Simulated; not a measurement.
# Ga2LaRb, a composed functional: a self-consistent calculation at fixed positions

Program: an electronic-structure code (development build), plane waves with its own PAW datasets. The cell is a known structure type with other elements put in, at an estimated volume. It was generated, and needn't be a real material.

## Input

Lengths are in Å, energies in eV and positions fractional. Keys for the starting density, mixing and convergence are left out.

```yaml
crystal:
  lattice:
    - [4.258263, 0.0, 0.0]
    - [-2.129131, 3.687765, 0.0]
    - [0.0, -2.458507, 7.594714]
  atoms:
    - { symbol: Ga, position: [0.2351, 0.4702, 0.7053] }
    - { symbol: Ga, position: [0.7649, 0.5298, 0.2947] }
    - { symbol: La, position: [0.5, 0.0, 0.5] }
    - { symbol: Rb, position: [0.0, 0.0, 0.0] }
kpoints:
  mp_grid: { grid: [5, 5, 3], shift: [0.0, 0.5, 0.0] }
magnetization:
  spin_polarized: false
scf:
  occupations: { method: gaussian, width: 0.035 }
  lower_state_search: "off"
hamiltonian:
  pseudopotentials: { kind: paw }
  xc: { exchange: { b88: 0.85, slater: 0.15 }, correlation: pbesol }
basis:
  ecutwfc: 420
```

## Result

- Free energy: -17070.0039 eV per cell, -4267.5010 eV per atom (its zero depends on the PAW datasets)
- Energy extrapolated to zero smearing: -17070.0032 eV per cell
- Valence electrons: 46
- k-points at the start of the run: 24
- Spin: not polarised

Electrons near each atom are the smooth valence density's integral over a sphere (radii in Å: Ga 1.40, La 1.40, Rb 1.40). The spheres may overlap, only waves up to 11 Å⁻¹ are summed, and the values aren't ionic charges.

| Atom | Electrons |
|---|---|
| Ga 1 | 11.95 |
| Ga 2 | 11.95 |
| La 3 | 8.31 |
| Rb 4 | 7.51 |

Long-wave Fourier components of the smooth valence density, as its integral over the cell times exp(-iG·r), in electrons:

| h k l | d, Å | Re | Im |
|---|---|---|---|
| 0 0 1 | 7.595 | -8.27 | 0.00 |
| 0 0 2 | 3.797 | -6.34 | 0.00 |
| 0 1 -1 | 3.640 | 1.77 | 0.00 |
| 1 0 0 | 3.640 | 1.78 | 0.00 |
| 1 -1 0 | 3.640 | 1.78 | 0.00 |
| 1 0 -1 | 3.509 | -9.23 | 0.00 |
| 1 -1 1 | 3.509 | -9.23 | 0.00 |
| 0 1 0 | 3.509 | -9.24 | 0.00 |
| 0 1 -2 | 3.096 | 25.6 | 0.00 |
| 1 0 1 | 3.096 | 25.6 | 0.00 |
| 1 -1 -1 | 3.096 | 25.6 | 0.00 |
| 1 0 -2 | 2.867 | 8.24 | 0.00 |
| 1 -1 2 | 2.867 | 8.24 | 0.00 |
| 0 1 1 | 2.867 | 8.25 | 0.00 |

This state isn't known to be the ground state.
